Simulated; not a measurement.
# TiSbCo, PBEsol +U with spin-orbit coupling: a self-consistent calculation at fixed positions

Program: an electronic-structure code (development build), plane waves with its own PAW datasets. The cell is a known structure type with other elements put in, at an estimated volume. It was generated, and needn't be a real material.

## Input

Lengths are in Å, energies in eV and positions fractional. Keys for the starting density, mixing and convergence are left out.

```yaml
crystal:
  lattice:
    - [0.0, 2.90189, 2.90189]
    - [2.90189, 0.0, 2.90189]
    - [2.90189, 2.90189, 0.0]
  atoms:
    - { symbol: Ti, position: [0.25, 0.25, 0.25] }
    - { symbol: Sb, position: [0.5, 0.5, 0.5] }
    - { symbol: Co, position: [0.0, 0.0, 0.0] }
kpoints:
  mp_grid: { grid: [5, 5, 5], shift: [0.0, 0.0, 0.0] }
magnetization:
  noncollinear: true
  spin_orbit: true
scf:
  occupations: { method: fermi_dirac, width: 0.0842 }
hamiltonian:
  pseudopotentials: { kind: paw_fr }
  xc: pbesol
  hubbard:
    projectors: all-electron-ortho-atomic
    sites: [{ species: Ti, l: d, u: 2.11, j: 0.38 }]
basis:
  ecutwfc: 420
```

## Result

- Free energy: -13975.2132 eV per cell, -4658.4044 eV per atom (its zero depends on the PAW datasets)
- Energy extrapolated to zero smearing: -13975.1905 eV per cell
- Valence electrons: 44
- k-points at the start of the run: 10
- Spin: spinor wavefunctions, with every site's spin moment under 0.01 μB

Electrons near each atom are the smooth valence density's integral over a sphere (radii in Å: Ti 1.40, Sb 1.40, Co 1.39). The spheres may overlap, only waves up to 11 Å⁻¹ are summed, and the values aren't ionic charges.

| Atom | Electrons |
|---|---|
| Ti 1 | 11.53 |
| Sb 2 | 13.50 |
| Co 3 | 16.75 |

Eigenvalues of the Hubbard occupation matrices (spin and orbital together):

- Ti 1 3d: 0.21 0.21 0.21 0.21 0.39 0.39 0.41 0.41 0.41 0.41

Long-wave Fourier components of the smooth valence density, as its integral over the cell times exp(-iG·r), in electrons:

| h k l | d, Å | Re | Im |
|---|---|---|---|
| 1 1 1 | 3.351 | 3.63 | 7.93 |
| 0 0 1 | 3.351 | 3.63 | -7.93 |
| 0 1 0 | 3.351 | 3.63 | -7.93 |
| 1 0 0 | 3.351 | 3.63 | -7.93 |
| 0 1 1 | 2.902 | 13.9 | 0.00 |
| 1 0 1 | 2.902 | 13.9 | 0.00 |
| 1 1 0 | 2.902 | 13.9 | 0.00 |
| 1 2 1 | 2.052 | 20.8 | 0.00 |
| 2 1 1 | 2.052 | 20.8 | 0.00 |
| 0 1 -1 | 2.052 | 20.8 | 0.00 |
| 1 0 -1 | 2.052 | 20.8 | 0.00 |
| 1 1 2 | 2.052 | 20.8 | 0.00 |
| 1 -1 0 | 2.052 | 20.8 | 0.00 |
| 1 2 2 | 1.750 | 3.51 | -3.91 |

This state isn't known to be the ground state.
